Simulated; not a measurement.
# GdInPt2, PBE: a self-consistent calculation at fixed positions

Program: an electronic-structure code (development build), plane waves with its own PAW datasets. The cell is a known structure type with other elements put in, then strained and with its atoms displaced. It was generated, and needn't be a real material.

## Input

Lengths are in Å, energies in eV and positions fractional. Keys for the starting density, mixing and convergence are left out.

```yaml
crystal:
  lattice:
    - [0.02539, 3.369835, 3.357836]
    - [3.327175, 0.024592, 3.358634]
    - [3.319198, 3.362655, 0.03257]
  atoms:
    - { symbol: Gd, position: [0.490191, 0.498008, 0.501956] }
    - { symbol: In, position: [0.994766, 0.019289, 0.962289] }
    - { symbol: Pt, position: [0.218461, 0.257618, 0.285783] }
    - { symbol: Pt, position: [0.762679, 0.758399, 0.728349] }
kpoints:
  mp_grid: { grid: [5, 5, 5], shift: [0.5, 0.5, 0.0] }
magnetization:
  spin_polarized: false
scf:
  occupations: { method: fermi_dirac }
  lower_state_search: "off"
hamiltonian:
  pseudopotentials: { kind: paw }
  xc: pbe
basis:
  ecutwfc: 420
```

## Result

- Free energy: -39971.9485 eV per cell, -9992.9871 eV per atom (its zero depends on the PAW datasets)
- Energy extrapolated to zero smearing: -39971.5421 eV per cell
- Valence electrons: 67
- k-points at the start of the run: 63
- Spin: not polarised

Electrons near each atom are the smooth valence density's integral over a sphere (radii in Å: Gd 1.40, In 1.40, Pt 1.40). The spheres may overlap, only waves up to 11 Å⁻¹ are summed, and the values aren't ionic charges.

| Atom | Electrons |
|---|---|
| Gd 1 | 16.10 |
| In 2 | 11.63 |
| Pt 3 | 17.08 |
| Pt 4 | 17.05 |

Long-wave Fourier components of the smooth valence density, as its integral over the cell times exp(-iG·r), in electrons:

| h k l | d, Å | Re | Im |
|---|---|---|---|
| 1 1 1 | 3.883 | -2.62 | 0.53 |
| 0 1 0 | 3.845 | -3.56 | -1.26 |
| 1 0 0 | 3.844 | 0.10 | -0.26 |
| 0 0 1 | 3.833 | -8.53 | 2.49 |
| 1 0 1 | 3.354 | -4.46 | 2.44 |
| 1 1 0 | 3.342 | -3.98 | -0.09 |
| 0 1 1 | 3.310 | -3.68 | 3.18 |
| 2 1 1 | 2.378 | 30.7 | 2.48 |
| 1 2 1 | 2.364 | 30.6 | -0.65 |
| 1 1 2 | 2.362 | 29.8 | 1.31 |
| 0 1 -1 | 2.356 | 29.9 | -1.93 |
| 1 -1 0 | 2.350 | 30.1 | 3.08 |
| 1 0 -1 | 2.340 | 29.2 | 1.04 |
| 2 1 2 | 2.029 | -3.29 | 1.26 |

This state isn't known to be the ground state.
